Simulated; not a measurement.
# MgAlF5, r2SCAN: a self-consistent calculation at fixed positions

Program: an electronic-structure code (development build), plane waves with its own PAW datasets. The cell matches entry 9017774 of the Crystallography Open Database, at 1.036 times its volume per atom.

## Input

Lengths are in Å, energies in eV and positions fractional. Keys for the starting density, mixing and convergence are left out.

```yaml
crystal:
  lattice:
    - [0.0, 0.0, 3.58552]
    - [3.677613, -3.098242, 1.79276]
    - [3.677613, 3.098242, -1.79276]
  atoms:
    - { symbol: Mg, position: [0.0, 0.0, 0.0] }
    - { symbol: Al, position: [0.0, 0.5, 0.5] }
    - { symbol: F, position: [0.0, 0.74, 0.74] }
    - { symbol: F, position: [0.0, 0.26, 0.26] }
    - { symbol: F, position: [0.5, 0.5, 0.5] }
    - { symbol: F, position: [0.71, 0.79, 0.21] }
    - { symbol: F, position: [0.29, 0.21, 0.79] }
kpoints:
  mp_grid: { grid: [6, 4, 4], shift: [0.0, 0.5, 0.5] }
magnetization:
  spin_polarized: false
scf:
  occupations: { method: fermi_dirac, width: 0.1246 }
  lower_state_search: "off"
hamiltonian:
  pseudopotentials: { kind: paw }
  xc: r2scan
basis:
  ecutwfc: 500
```

## Result

- Free energy: -6527.6839 eV per cell, -932.5263 eV per atom (its zero depends on the PAW datasets)
- Energy extrapolated to zero smearing: -6527.6839 eV per cell
- Valence electrons: 48
- k-points at the start of the run: 32
- Spin: not polarised

Electrons near each atom are the smooth valence density's integral over a sphere (radii in Å: Mg 1.40, Al 1.40, F 0.96). The spheres may overlap, only waves up to 11 Å⁻¹ are summed, and the values aren't ionic charges.

| Atom | Electrons |
|---|---|
| Mg 1 | 9.34 |
| Al 2 | 5.01 |
| F 3 | 6.83 |
| F 4 | 6.83 |
| F 5 | 6.87 |
| F 6 | 6.81 |
| F 7 | 6.81 |

Long-wave Fourier components of the smooth valence density, as its integral over the cell times exp(-iG·r), in electrons:

| h k l | d, Å | Re | Im |
|---|---|---|---|
| 0 0 1 | 4.739 | 2.89 | 0.00 |
| 0 1 0 | 4.739 | 2.89 | 0.00 |
| 0 1 1 | 3.678 | 14.2 | 0.00 |
| 1 0 -1 | 3.223 | 0.22 | 0.00 |
| 1 1 0 | 3.223 | 0.22 | 0.00 |
| 1 0 0 | 3.103 | 10.4 | 0.00 |
| 1 1 -1 | 3.103 | 10.4 | 0.00 |
| 0 1 -1 | 3.098 | 14.6 | 0.00 |
| 1 0 -2 | 2.372 | -10.1 | 0.00 |
| 1 2 0 | 2.372 | -10.1 | 0.00 |
| 1 -1 -1 | 2.372 | -10.1 | 0.00 |
| 1 1 1 | 2.372 | -10.1 | 0.00 |
| 0 0 2 | 2.369 | -6.54 | 0.00 |
| 0 2 0 | 2.369 | -6.54 | 0.00 |

This state isn't known to be the ground state.
